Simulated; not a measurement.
# Na2Cl8Mn3, r2SCAN: a self-consistent calculation at fixed positions

Program: an electronic-structure code (development build), plane waves with its own PAW datasets. The cell is strained, with displaced atoms. It was generated, and needn't be a real material.

## Input

Lengths are in Å, energies in eV and positions fractional. Keys for the starting density, mixing and convergence are left out.

```yaml
crystal:
  lattice:
    - [7.623542, -0.031257, 0.066608]
    - [-3.838841, 6.65904, 0.133075]
    - [-3.762458, 2.398359, 6.636848]
  atoms:
    - { symbol: Na, position: [0.172445, 0.843222, 0.485082] }
    - { symbol: Na, position: [0.829577, 0.172417, 0.52394] }
    - { symbol: Cl, position: [0.900095, 0.074787, 0.237601] }
    - { symbol: Cl, position: [0.900919, 0.60623, 0.212408] }
    - { symbol: Cl, position: [0.420251, 0.104341, 0.220981] }
    - { symbol: Cl, position: [0.111063, 0.917914, 0.781134] }
    - { symbol: Cl, position: [0.609962, 0.907848, 0.791649] }
    - { symbol: Cl, position: [0.122012, 0.42762, 0.784788] }
    - { symbol: Mn, position: [0.500903, 0.986253, 0.999583] }
    - { symbol: Mn, position: [0.996983, 0.496487, 0.001723] }
    - { symbol: Mn, position: [0.484748, 0.487373, 0.997101] }
    - { symbol: Cl, position: [0.384947, 0.596877, 0.212037] }
    - { symbol: Cl, position: [0.553016, 0.388885, 0.776152] }
kpoints:
  mp_grid: { grid: [3, 3, 3], shift: [0.5, 0.0, 0.0] }
magnetization:
  spin_polarized: false
scf:
  occupations: { method: methfessel_paxton, width: 0.0259 }
  lower_state_search: "off"
hamiltonian:
  pseudopotentials: { kind: paw }
  xc: r2scan
basis:
  ecutwfc: 500
```

## Result

- Free energy: -23366.7427 eV per cell, -1797.4417 eV per atom (its zero depends on the PAW datasets)
- Energy extrapolated to zero smearing: -23366.7426 eV per cell
- Valence electrons: 119
- k-points at the start of the run: 14
- Spin: not polarised

Electrons near each atom are the smooth valence density's integral over a sphere (radii in Å: Na 1.40, Cl 1.28, Mn 1.40). The spheres may overlap, only waves up to 11 Å⁻¹ are summed, and the values aren't ionic charges.

| Atom | Electrons |
|---|---|
| Na 1 | 8.19 |
| Na 2 | 8.19 |
| Cl 3 | 6.18 |
| Cl 4 | 6.18 |
| Cl 5 | 6.21 |
| Cl 6 | 6.19 |
| Cl 7 | 6.21 |
| Cl 8 | 6.22 |
| Mn 9 | 13.84 |
| Mn 10 | 13.73 |
| Mn 11 | 13.90 |
| Cl 12 | 6.18 |
| Cl 13 | 6.16 |

Long-wave Fourier components of the smooth valence density, as its integral over the cell times exp(-iG·r), in electrons:

| h k l | d, Å | Re | Im |
|---|---|---|---|
| 0 0 1 | 6.608 | 34.2 | 0.47 |
| 1 0 0 | 6.326 | -7.06 | -3.08 |
| 1 -1 -1 | 6.311 | -3.20 | 0.78 |
| 0 1 0 | 6.200 | -4.34 | -0.07 |
| 0 1 1 | 5.648 | -19.2 | 0.79 |
| 1 -1 0 | 5.489 | -19.7 | 1.56 |
| 1 0 -1 | 5.385 | -21.7 | 0.03 |
| 1 0 1 | 4.039 | -18.7 | -2.70 |
| 1 -1 -2 | 3.989 | -21.2 | -0.90 |
| 0 1 -1 | 3.878 | -21.6 | 1.21 |
| 1 -2 -1 | 3.841 | 2.92 | 4.48 |
| 1 1 0 | 3.812 | 2.53 | 4.75 |
| 2 -1 -1 | 3.811 | 2.18 | 2.05 |
| 0 1 2 | 3.482 | -7.07 | 1.27 |

This state isn't known to be the ground state.
